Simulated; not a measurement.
# F5SCsBr, r2SCAN: a self-consistent calculation at fixed positions

Program: an electronic-structure code (development build), plane waves with its own PAW datasets. The cell is a crystal's, with a point defect. It was generated, and needn't be a real material.

## Input

Lengths are in Å, energies in eV and positions fractional. Keys for the starting density, mixing and convergence are left out.

```yaml
crystal:
  lattice:
    - [5.085529, -0.088221, 0.024154]
    - [-0.663436, 5.58471, -0.103575]
    - [-0.54079, -0.801784, 5.224194]
  atoms:
    - { symbol: F, position: [0.065205, 0.793866, 0.714197] }
    - { symbol: F, position: [0.706107, 0.037453, 0.792346] }
    - { symbol: F, position: [0.830943, 0.710126, 0.056372] }
    - { symbol: F, position: [0.895074, 0.196069, 0.262207] }
    - { symbol: S, position: [0.289706, 0.92884, 0.173932] }
    - { symbol: F, position: [0.176766, 0.293985, 0.904492] }
    - { symbol: Cs, position: [0.438472, 0.457474, 0.4722] }
    - { symbol: Br, position: [0.989736, 0.002006, 0.98454] }
kpoints:
  mp_grid: { grid: [4, 4, 4], shift: [0.5, 0.0, 0.0] }
magnetization:
  spin_polarized: false
scf:
  occupations: { method: fermi_dirac, width: 0.1273 }
  lower_state_search: "off"
hamiltonian:
  pseudopotentials: { kind: paw }
  xc: r2scan
basis:
  ecutwfc: 500
```

## Result

- Free energy: -13424.7812 eV per cell, -1678.0977 eV per atom (its zero depends on the PAW datasets)
- Energy extrapolated to zero smearing: -13424.6686 eV per cell
- Valence electrons: 57
- k-points at the start of the run: 32
- Spin: not polarised

Electrons near each atom are the smooth valence density's integral over a sphere (radii in Å: F 0.96, S 1.32, Cs 1.40, Br 1.40). The spheres may overlap, only waves up to 11 Å⁻¹ are summed, and the values aren't ionic charges.

| Atom | Electrons |
|---|---|
| F 1 | 6.74 |
| F 2 | 6.77 |
| F 3 | 6.72 |
| F 4 | 6.73 |
| S 5 | 5.76 |
| F 6 | 6.69 |
| Cs 7 | 6.70 |
| Br 8 | 8.30 |

Long-wave Fourier components of the smooth valence density, as its integral over the cell times exp(-iG·r), in electrons:

| h k l | d, Å | Re | Im |
|---|---|---|---|
| 0 1 0 | 5.491 | 9.99 | -1.04 |
| 0 0 1 | 5.211 | 12.1 | 2.84 |
| 1 0 0 | 5.004 | 13.3 | 1.07 |
| 0 1 -1 | 4.151 | 11.8 | -1.52 |
| 1 -1 0 | 4.016 | 9.16 | 2.75 |
| 1 0 -1 | 3.843 | 8.17 | 1.09 |
| 0 1 1 | 3.493 | 2.94 | 4.07 |
| 1 1 0 | 3.446 | 3.68 | 6.83 |
| 1 0 1 | 3.414 | 10.9 | 3.31 |
| 1 -1 1 | 3.229 | 5.76 | 0.89 |
| 1 1 -1 | 3.162 | 3.07 | 1.48 |
| 1 -1 -1 | 3.135 | 4.68 | -0.16 |
| 0 2 0 | 2.746 | -7.30 | 0.20 |
| 1 1 1 | 2.654 | -21.5 | -4.14 |

This state isn't known to be the ground state.
